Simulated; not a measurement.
# F12Yb4, PBE: a self-consistent calculation at fixed positions

Program: an electronic-structure code (development build), plane waves with its own PAW datasets. The cell is strained, with displaced atoms. It was generated, and needn't be a real material.

## Input

Lengths are in Å, energies in eV and positions fractional. Keys for the starting density, mixing and convergence are left out.

```yaml
crystal:
  lattice:
    - [6.073506, -0.015664, -0.069127]
    - [-0.017093, 6.425281, 0.088964]
    - [-0.04926, 0.058099, 4.341073]
  atoms:
    - { symbol: F, position: [0.025016, 0.24373, 0.904568] }
    - { symbol: F, position: [0.478284, 0.753103, 0.398035] }
    - { symbol: F, position: [0.518828, 0.24854, 0.60859] }
    - { symbol: F, position: [0.970996, 0.735978, 0.101885] }
    - { symbol: F, position: [0.158644, 0.06731, 0.355807] }
    - { symbol: F, position: [0.347561, 0.931231, 0.882406] }
    - { symbol: F, position: [0.649583, 0.435669, 0.150625] }
    - { symbol: F, position: [0.816534, 0.548759, 0.61982] }
    - { symbol: F, position: [0.827912, 0.942267, 0.638777] }
    - { symbol: F, position: [0.685896, 0.052664, 0.14169] }
    - { symbol: F, position: [0.346464, 0.57219, 0.863457] }
    - { symbol: F, position: [0.1607, 0.43285, 0.38394] }
    - { symbol: Yb, position: [0.377086, 0.243131, 0.057351] }
    - { symbol: Yb, position: [0.123734, 0.743818, 0.583638] }
    - { symbol: Yb, position: [0.862182, 0.240936, 0.469957] }
    - { symbol: Yb, position: [0.638944, 0.75692, 0.968377] }
kpoints:
  mp_grid: { grid: [3, 3, 4], shift: [0.5, 0.0, 0.0] }
magnetization:
  spin_polarized: false
scf:
  occupations: { method: fermi_dirac }
  lower_state_search: "off"
hamiltonian:
  pseudopotentials: { kind: paw }
  xc: pbe
basis:
  ecutwfc: 420
```

## Result

- Free energy: -64901.8605 eV per cell, -4056.3663 eV per atom (its zero depends on the PAW datasets)
- Energy extrapolated to zero smearing: -64901.2230 eV per cell
- Valence electrons: 180
- k-points at the start of the run: 19
- Spin: not polarised

Electrons near each atom are the smooth valence density's integral over a sphere (radii in Å: F 0.96, Yb 1.40). The spheres may overlap, only waves up to 11 Å⁻¹ are summed, and the values aren't ionic charges.

| Atom | Electrons |
|---|---|
| F 1 | 6.77 |
| F 2 | 6.76 |
| F 3 | 6.78 |
| F 4 | 6.78 |
| F 5 | 6.80 |
| F 6 | 6.82 |
| F 7 | 6.82 |
| F 8 | 6.80 |
| F 9 | 6.84 |
| F 10 | 6.83 |
| F 11 | 6.82 |
| F 12 | 6.78 |
| Yb 13 | 22.21 |
| Yb 14 | 22.12 |
| Yb 15 | 22.38 |
| Yb 16 | 22.38 |

Long-wave Fourier components of the smooth valence density, as its integral over the cell times exp(-iG·r), in electrons:

| h k l | d, Å | Re | Im |
|---|---|---|---|
| 0 1 0 | 6.423 | 2.17 | -0.17 |
| 1 0 0 | 6.072 | -1.23 | 4.07 |
| 1 -1 0 | 4.423 | 0.28 | 0.97 |
| 1 1 0 | 4.402 | -0.34 | 2.62 |
| 0 0 1 | 4.339 | 0.80 | 2.02 |
| 0 1 1 | 3.642 | -18.6 | 3.35 |
| 1 0 -1 | 3.569 | -44.9 | -6.61 |
| 0 1 -1 | 3.551 | 24.1 | 5.05 |
| 1 0 1 | 3.493 | -40.3 | 3.37 |
| 0 2 0 | 3.212 | -57.9 | -3.59 |
| 1 -1 -1 | 3.153 | 37.9 | 4.38 |
| 1 1 1 | 3.094 | -41.9 | 5.14 |
| 1 1 -1 | 3.087 | -36.8 | -5.14 |
| 1 -1 1 | 3.044 | 38.1 | -7.64 |

This state isn't known to be the ground state.
